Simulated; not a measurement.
# NiSc3C4, PBE: a self-consistent calculation at fixed positions

Program: an electronic-structure code (development build), plane waves with its own PAW datasets. The cell is a known structure type with other elements put in, at an estimated volume. It was generated, and needn't be a real material.

## Input

Lengths are in Å, energies in eV and positions fractional. Keys for the starting density, mixing and convergence are left out.

```yaml
crystal:
  lattice:
    - [0.0, 4.391451, 0.0]
    - [3.37632, 0.0, 0.0]
    - [1.68816, 2.195725, -6.06127]
  atoms:
    - { symbol: Ni, position: [0.0, 0.5, 0.0] }
    - { symbol: Sc, position: [0.5, 0.0, 0.0] }
    - { symbol: Sc, position: [0.81111, 0.81111, 0.37778] }
    - { symbol: Sc, position: [0.18889, 0.18889, 0.62222] }
    - { symbol: C, position: [0.4598, 0.6252, 0.7496] }
    - { symbol: C, position: [0.7906, 0.6252, 0.7496] }
    - { symbol: C, position: [0.5402, 0.3748, 0.2504] }
    - { symbol: C, position: [0.2094, 0.3748, 0.2504] }
kpoints:
  mp_grid: { grid: [4, 6, 3], shift: [0.0, 0.0, 0.5] }
magnetization:
  spin_polarized: false
scf:
  occupations: { method: fermi_dirac }
  lower_state_search: "off"
hamiltonian:
  pseudopotentials: { kind: paw }
  xc: pbe
basis:
  ecutwfc: 420
```

## Result

- Free energy: -13254.4420 eV per cell, -1656.8052 eV per atom (its zero depends on the PAW datasets)
- Energy extrapolated to zero smearing: -13254.3912 eV per cell
- Valence electrons: 67
- k-points at the start of the run: 38
- Spin: not polarised

Electrons near each atom are the smooth valence density's integral over a sphere (radii in Å: Ni 1.38, Sc 1.40, C 1.06). The spheres may overlap, only waves up to 11 Å⁻¹ are summed, and the values aren't ionic charges.

| Atom | Electrons |
|---|---|
| Ni 1 | 18.08 |
| Sc 2 | 9.97 |
| Sc 3 | 9.85 |
| Sc 4 | 9.85 |
| C 5 | 4.10 |
| C 6 | 4.10 |
| C 7 | 4.10 |
| C 8 | 4.10 |

Long-wave Fourier components of the smooth valence density, as its integral over the cell times exp(-iG·r), in electrons:

| h k l | d, Å | Re | Im |
|---|---|---|---|
| 0 0 1 | 6.061 | 12.6 | 0.00 |
| 1 0 0 | 4.129 | 9.11 | 0.00 |
| 1 0 1 | 4.129 | 9.11 | 0.00 |
| 0 1 0 | 3.252 | -9.39 | 0.00 |
| 0 1 1 | 3.252 | -9.39 | 0.00 |
| 0 0 2 | 3.031 | 10.9 | 0.00 |
| 1 0 -1 | 2.974 | -0.99 | 0.00 |
| 1 0 2 | 2.974 | -0.99 | 0.00 |
| 1 1 1 | 2.677 | -2.86 | 0.00 |
| 1 -1 0 | 2.677 | -2.86 | 0.00 |
| 0 1 2 | 2.591 | -11.3 | 0.00 |
| 0 1 -1 | 2.591 | -11.3 | 0.00 |
| 1 1 0 | 2.449 | -24.9 | 0.00 |
| 1 1 2 | 2.449 | -24.9 | 0.00 |

This state isn't known to be the ground state.
